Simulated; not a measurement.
# Cu2O4Ba2, r2SCAN +U with spin-orbit coupling: a self-consistent calculation at fixed positions

Program: an electronic-structure code (development build), plane waves with its own PAW datasets. The cell is a known structure type with other elements put in, at an estimated volume. It was generated, and needn't be a real material.

## Input

Lengths are in Å, energies in eV and positions fractional. Keys for the starting density, mixing and convergence are left out.

```yaml
crystal:
  lattice:
    - [2.871335, 4.610172, 0.0]
    - [2.871335, -4.610172, 0.0]
    - [0.0, 0.0, -4.740459]
  atoms:
    - { symbol: Cu, position: [0.0, 0.0, 0.0], spin: 1, spin_axis: [0.0, 0.0, -1.0] }
    - { symbol: Cu, position: [0.0, 0.0, 0.5], spin: 1, spin_axis: [0.0, 0.0, -1.0] }
    - { symbol: O, position: [0.333, 0.167, 0.75] }
    - { symbol: O, position: [0.667, 0.833, 0.25] }
    - { symbol: O, position: [0.167, 0.333, 0.25] }
    - { symbol: O, position: [0.833, 0.667, 0.75] }
    - { symbol: Ba, position: [0.344, 0.656, 0.75] }
    - { symbol: Ba, position: [0.656, 0.344, 0.25] }
kpoints:
  mp_grid: { grid: [4, 4, 4], shift: [0.5, 0.5, 0.0] }
magnetization:
  noncollinear: true
  spin_orbit: true
scf:
  occupations: { method: fermi_dirac, width: 0.039 }
hamiltonian:
  pseudopotentials: { kind: paw_fr }
  xc: r2scan
  hubbard:
    projectors: all-electron-ortho-atomic
    sites: [{ species: Cu, l: d, u_eff: 5.37 }]
basis:
  ecutwfc: 500
```

## Result

- Free energy: -27437.4462 eV per cell, -3429.6808 eV per atom (its zero depends on the PAW datasets)
- Energy extrapolated to zero smearing: -27437.4462 eV per cell
- Valence electrons: 82
- k-points at the start of the run: 18
- Spin: spinor wavefunctions
- Total spin moment of the cell: about (0.0, 0.0, -2.0) μB

Electrons near each atom are the smooth valence density's integral over a sphere (radii in Å: Cu 1.40, O 0.95, Ba 1.40). The spheres may overlap, only waves up to 11 Å⁻¹ are summed, and the values aren't ionic charges. The spin moments are the program's own, under a smooth weight round each atom that overlaps its neighbours', so an atom can show some of a neighbour's spin and they needn't add up to the total.

| Atom | Electrons | Spin moment (x, y, z), μB |
|---|---|---|
| Cu 1 | 19.01 | 0.00, 0.00, -0.55 |
| Cu 2 | 19.01 | 0.00, 0.00, -0.55 |
| O 3 | 5.65 | 0.00, 0.00, -0.27 |
| O 4 | 5.65 | 0.00, 0.00, -0.27 |
| O 5 | 5.65 | 0.00, 0.00, -0.27 |
| O 6 | 5.65 | 0.00, 0.00, -0.27 |
| Ba 7 | 7.39 | 0.00, 0.00, 0.00 |
| Ba 8 | 7.39 | 0.00, 0.00, 0.00 |

Eigenvalues of the Hubbard occupation matrices (spin and orbital together):

- Cu 1 3d: 0.51 0.97 0.98 0.99 1.00 1.00 1.00 1.00 1.00 1.00
- Cu 2 3d: 0.51 0.97 0.98 0.99 1.00 1.00 1.00 1.00 1.00 1.00

Long-wave Fourier components of the smooth valence density, as the integral over the cell of the density times exp(-iG·r), in electrons:

| h k l | d, Å | Re | Im |
|---|---|---|---|
| 0 1 0 | 4.875 | 26.6 | 0.00 |
| 1 0 0 | 4.875 | 26.6 | 0.00 |
| 1 -1 0 | 4.610 | 39.8 | 0.00 |
| 0 1 1 | 3.398 | -7.15 | 0.00 |
| 0 1 -1 | 3.398 | 7.15 | 0.00 |
| 1 0 1 | 3.398 | 7.15 | 0.00 |
| 1 0 -1 | 3.398 | -7.15 | 0.00 |
| 1 -1 1 | 3.305 | 9.24 | 0.00 |
| 1 -1 -1 | 3.305 | -9.24 | 0.00 |
| 1 1 0 | 2.871 | 17.0 | 0.00 |
| 1 -2 0 | 2.710 | 33.1 | 0.00 |
| 2 -1 0 | 2.710 | 33.1 | 0.00 |
| 0 2 0 | 2.437 | 16.8 | 0.00 |
| 2 0 0 | 2.437 | 16.8 | 0.00 |

This state isn't known to be the ground state.
